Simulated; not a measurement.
# Ga2CeNi2, PBE: a self-consistent calculation at fixed positions

Program: an electronic-structure code (development build), plane waves with its own PAW datasets. The cell is a crystal's, with a point defect. It was generated, and needn't be a real material.

## Input

Lengths are in Å, energies in eV and positions fractional. Keys for the starting density, mixing and convergence are left out.

```yaml
crystal:
  lattice:
    - [-0.015321, 3.994109, 0.010805]
    - [4.02526, -0.015321, 0.003716]
    - [2.000685, 1.976934, -4.622834]
  atoms:
    - { symbol: Ga, position: [0.360654, 0.385775, 0.23952], spin: 0.0 }
    - { symbol: Ga, position: [0.635081, 0.635707, 0.734134], spin: 0.0 }
    - { symbol: Ce, position: [0.001039, 0.996065, 0.981304], spin: 1.0 }
    - { symbol: Ni, position: [0.787875, 0.263123, 0.476941], spin: 2.0 }
    - { symbol: Ni, position: [0.251292, 0.772254, 0.498903], spin: 2.0 }
kpoints:
  mp_grid: { grid: [5, 5, 4], shift: [0.5, 0.5, 0.0] }
magnetization:
  spin_polarized: true
scf:
  occupations: { method: fermi_dirac }
  lower_state_search: "off"
hamiltonian:
  pseudopotentials: { kind: paw }
  xc: pbe
basis:
  ecutwfc: 420
```

## Result

- Free energy: -25822.7878 eV per cell, -5164.5576 eV per atom (its zero depends on the PAW datasets)
- Energy extrapolated to zero smearing: -25822.6686 eV per cell
- Valence electrons: 74
- k-points at the start of the run: 51
- Spin: collinear, with every site's spin moment under 0.01 μB

Electrons near each atom are the smooth valence density's integral over a sphere (radii in Å: Ga 1.40, Ce 1.40, Ni 1.38). The spheres may overlap, only waves up to 11 Å⁻¹ are summed, and the values aren't ionic charges.

| Atom | Electrons |
|---|---|
| Ga 1 | 12.76 |
| Ga 2 | 12.70 |
| Ce 3 | 9.47 |
| Ni 4 | 18.03 |
| Ni 5 | 17.98 |

Long-wave Fourier components of the smooth valence density, as the integral over the cell of the density times exp(-iG·r), in electrons:

| h k l | d, Å | Re | Im |
|---|---|---|---|
| 0 0 1 | 4.630 | -24.2 | -1.51 |
| 0 1 0 | 3.694 | -7.22 | 1.03 |
| 0 1 1 | 3.689 | -10.8 | 0.78 |
| 1 0 0 | 3.675 | -3.55 | -0.64 |
| 1 0 1 | 3.660 | -10.3 | -0.70 |
| 1 -1 0 | 2.846 | -4.65 | 1.62 |
| 1 1 1 | 2.824 | -4.59 | 5.24 |
| 0 1 -1 | 2.452 | 15.3 | -2.17 |
| 1 0 -1 | 2.449 | 10.9 | -0.32 |
| 0 1 2 | 2.447 | 18.5 | 2.07 |
| 1 0 2 | 2.436 | 12.9 | 2.58 |
| 1 -1 -1 | 2.427 | 24.8 | -2.50 |
| 1 -1 1 | 2.422 | 27.8 | 1.93 |
| 1 1 0 | 2.417 | 24.9 | -5.48 |

This state isn't known to be the ground state. An open f shell has many self-consistent states, and a run often ends in a higher one.
